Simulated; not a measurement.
# Ga2Se4Zn, PBE: a self-consistent calculation at fixed positions

Program: an electronic-structure code (development build), plane waves with its own PAW datasets. The cell is a known structure type with other elements put in, then strained and with its atoms displaced. It was generated, and needn't be a real material.

## Input

Lengths are in Å, energies in eV and positions fractional. Keys for the starting density, mixing and convergence are left out.

```yaml
crystal:
  lattice:
    - [0.09567, 5.441542, 0.024037]
    - [5.407895, 0.09567, -0.100773]
    - [2.849262, 2.745355, -5.1377]
  atoms:
    - { symbol: Ga, position: [0.74252, 0.225017, 0.516853] }
    - { symbol: Se, position: [0.396589, 0.46096, 0.691911] }
    - { symbol: Se, position: [0.528483, 0.071544, 0.305504] }
    - { symbol: Se, position: [0.890657, 0.850729, 0.716329] }
    - { symbol: Se, position: [0.152125, 0.643279, 0.298725] }
    - { symbol: Ga, position: [0.50487, 0.501949, 0.986165] }
    - { symbol: Zn, position: [0.968189, 0.99285, 0.015441] }
kpoints:
  mp_grid: { grid: [4, 4, 4], shift: [0.5, 0.0, 0.0] }
magnetization:
  spin_polarized: false
scf:
  occupations: { method: fermi_dirac }
  lower_state_search: "off"
hamiltonian:
  pseudopotentials: { kind: paw }
  xc: pbe
basis:
  ecutwfc: 420
```

## Result

- Free energy: -32764.0761 eV per cell, -4680.5823 eV per atom (its zero depends on the PAW datasets)
- Energy extrapolated to zero smearing: -32764.0760 eV per cell
- Valence electrons: 102
- k-points at the start of the run: 32
- Spin: not polarised

Electrons near each atom are the smooth valence density's integral over a sphere (radii in Å: Ga 1.40, Se 1.40, Zn 1.40). The spheres may overlap, only waves up to 11 Å⁻¹ are summed, and the values aren't ionic charges.

| Atom | Electrons |
|---|---|
| Ga 1 | 12.27 |
| Se 2 | 15.12 |
| Se 3 | 15.11 |
| Se 4 | 15.32 |
| Se 5 | 15.05 |
| Ga 6 | 12.40 |
| Zn 7 | 11.16 |

Long-wave Fourier components of the smooth valence density, as its integral over the cell times exp(-iG·r), in electrons:

| h k l | d, Å | Re | Im |
|---|---|---|---|
| 0 0 1 | 5.096 | -6.31 | 1.36 |
| 0 1 1 | 4.850 | -2.92 | -0.60 |
| 1 0 0 | 4.818 | -7.33 | 5.01 |
| 1 0 1 | 4.779 | -6.64 | -1.66 |
| 0 1 0 | 4.700 | -0.44 | 2.12 |
| 1 1 1 | 3.903 | 6.21 | 1.40 |
| 1 -1 0 | 3.767 | 8.41 | 1.53 |
| 1 1 2 | 3.129 | 26.7 | -37.5 |
| 1 -1 -1 | 3.079 | 31.2 | -39.7 |
| 1 1 0 | 3.069 | 26.8 | 40.4 |
| 1 -1 1 | 2.982 | 23.7 | 38.9 |
| 0 1 2 | 2.927 | -1.08 | -14.1 |
| 1 0 -1 | 2.895 | 10.5 | -6.55 |
| 1 0 2 | 2.869 | 4.98 | 10.8 |

This state isn't known to be the ground state.
